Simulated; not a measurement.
# Zn2, r2SCAN: a self-consistent calculation at fixed positions

Program: an electronic-structure code (development build), plane waves with its own PAW datasets. The system is an isolated atom, molecule or cluster in a periodic box.

## Input

Lengths are in Å, energies in eV and positions fractional. Keys for the starting density, mixing and convergence are left out.

```yaml
crystal:
  lattice:
    - [14.523099, 0.0, 0.0]
    - [0.0, 9.042107, 0.0]
    - [0.0, 0.0, 9.782838]
  atoms:
    - { symbol: Zn, position: [0.600503, 0.438763, 0.497387] }
    - { symbol: Zn, position: [0.41862, 0.512422, 0.640246] }
kpoints:
  mp_grid: { grid: [1, 1, 1], shift: [0.0, 0.0, 0.0] }
magnetization:
  spin_polarized: false
scf:
  occupations: { method: gaussian, width: 0.0306 }
  lower_state_search: "off"
hamiltonian:
  pseudopotentials: { kind: paw }
  xc: r2scan
basis:
  ecutwfc: 500
```

## Result

- Free energy: -6648.4639 eV per cell, -3324.2319 eV per atom (its zero depends on the PAW datasets)
- Energy extrapolated to zero smearing: -6648.4639 eV per cell
- Valence electrons: 24
- k-points at the start of the run: 1
- Spin: not polarised

Electrons near each atom are the smooth valence density's integral over a sphere (radii in Å: Zn 1.40). The spheres may overlap, only waves up to 11 Å⁻¹ are summed, and the values aren't ionic charges.

| Atom | Electrons |
|---|---|
| Zn 1 | 10.84 |
| Zn 2 | 10.84 |

Long-wave Fourier components of the smooth valence density, as its integral over the cell times exp(-iG·r), in electrons:

| h k l | d, Å | Re | Im |
|---|---|---|---|
| 1 0 0 | 14.523 | -19.7 | 1.19 |
| 0 0 1 | 9.783 | -18.8 | 8.68 |
| 0 1 0 | 9.042 | -22.0 | -3.40 |
| 1 0 1 | 8.114 | 19.8 | -10.6 |
| 1 0 -1 | 8.114 | 11.0 | 4.28 |
| 1 1 0 | 7.676 | 21.1 | 1.97 |
| 1 -1 0 | 7.676 | 15.2 | -3.30 |
| 2 0 0 | 7.261 | 9.13 | -1.10 |
| 0 1 1 | 6.640 | 16.4 | -4.70 |
| 0 1 -1 | 6.640 | 17.9 | 11.9 |
| 1 1 1 | 6.039 | -20.2 | 7.14 |
| 1 1 -1 | 6.039 | -13.1 | -7.63 |
| 1 -1 1 | 6.039 | -16.2 | 12.2 |
| 1 -1 -1 | 6.039 | -6.57 | -1.46 |

This state isn't known to be the ground state.
